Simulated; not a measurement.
# Nb6Tl2, PBE: a self-consistent calculation at fixed positions

Program: an electronic-structure code (development build), plane waves with its own PAW datasets. The cell is strained, with displaced atoms. It was generated, and needn't be a real material.

## Input

Lengths are in Å, energies in eV and positions fractional. Keys for the starting density, mixing and convergence are left out.

```yaml
crystal:
  lattice:
    - [5.134478, 0.001298, -0.092961]
    - [0.001298, 5.16902, 0.07703]
    - [-0.092961, 0.07703, 5.078331]
  atoms:
    - { symbol: Nb, position: [0.261696, 0.003244, 0.506451] }
    - { symbol: Nb, position: [0.497036, 0.754858, 0.998624] }
    - { symbol: Nb, position: [0.757489, 0.001775, 0.487775] }
    - { symbol: Nb, position: [0.48332, 0.25246, 0.996389] }
    - { symbol: Nb, position: [0.998933, 0.504158, 0.747577] }
    - { symbol: Nb, position: [0.005354, 0.496199, 0.261571] }
    - { symbol: Tl, position: [0.99374, 0.98567, 0.992924] }
    - { symbol: Tl, position: [0.494681, 0.50275, 0.503575] }
kpoints:
  mp_grid: { grid: [4, 4, 4], shift: [0.0, 0.0, 0.5] }
magnetization:
  spin_polarized: false
scf:
  occupations: { method: fermi_dirac }
  lower_state_search: "off"
hamiltonian:
  pseudopotentials: { kind: paw }
  xc: pbe
basis:
  ecutwfc: 420
```

## Result

- Free energy: -50199.0017 eV per cell, -6274.8752 eV per atom (its zero depends on the PAW datasets)
- Energy extrapolated to zero smearing: -50198.8463 eV per cell
- Valence electrons: 104
- k-points at the start of the run: 32
- Spin: not polarised

Electrons near each atom are the smooth valence density's integral over a sphere (radii in Å: Nb 1.40, Tl 1.40). The spheres may overlap, only waves up to 11 Å⁻¹ are summed, and the values aren't ionic charges.

| Atom | Electrons |
|---|---|
| Nb 1 | 11.68 |
| Nb 2 | 11.66 |
| Nb 3 | 11.66 |
| Nb 4 | 11.64 |
| Nb 5 | 11.70 |
| Nb 6 | 11.69 |
| Tl 7 | 11.88 |
| Tl 8 | 11.91 |

Long-wave Fourier components of the smooth valence density, as its integral over the cell times exp(-iG·r), in electrons:

| h k l | d, Å | Re | Im |
|---|---|---|---|
| 0 1 0 | 5.167 | 0.11 | 0.80 |
| 1 0 0 | 5.132 | -0.20 | -1.48 |
| 0 0 1 | 5.074 | -0.88 | 0.66 |
| 0 1 1 | 3.676 | 0.57 | 0.74 |
| 1 0 -1 | 3.676 | -1.09 | -0.29 |
| 1 1 0 | 3.644 | -1.18 | 1.44 |
| 1 -1 0 | 3.639 | 0.47 | 0.26 |
| 0 1 -1 | 3.567 | 1.24 | 1.00 |
| 1 0 1 | 3.544 | 0.24 | -0.48 |
| 1 -1 -1 | 3.025 | -0.33 | -1.10 |
| 1 1 -1 | 2.966 | -0.49 | 0.37 |
| 1 1 1 | 2.953 | 0.69 | 1.10 |
| 1 -1 1 | 2.893 | 2.63 | -0.24 |
| 0 2 0 | 2.584 | 22.8 | 0.97 |

This state isn't known to be the ground state.
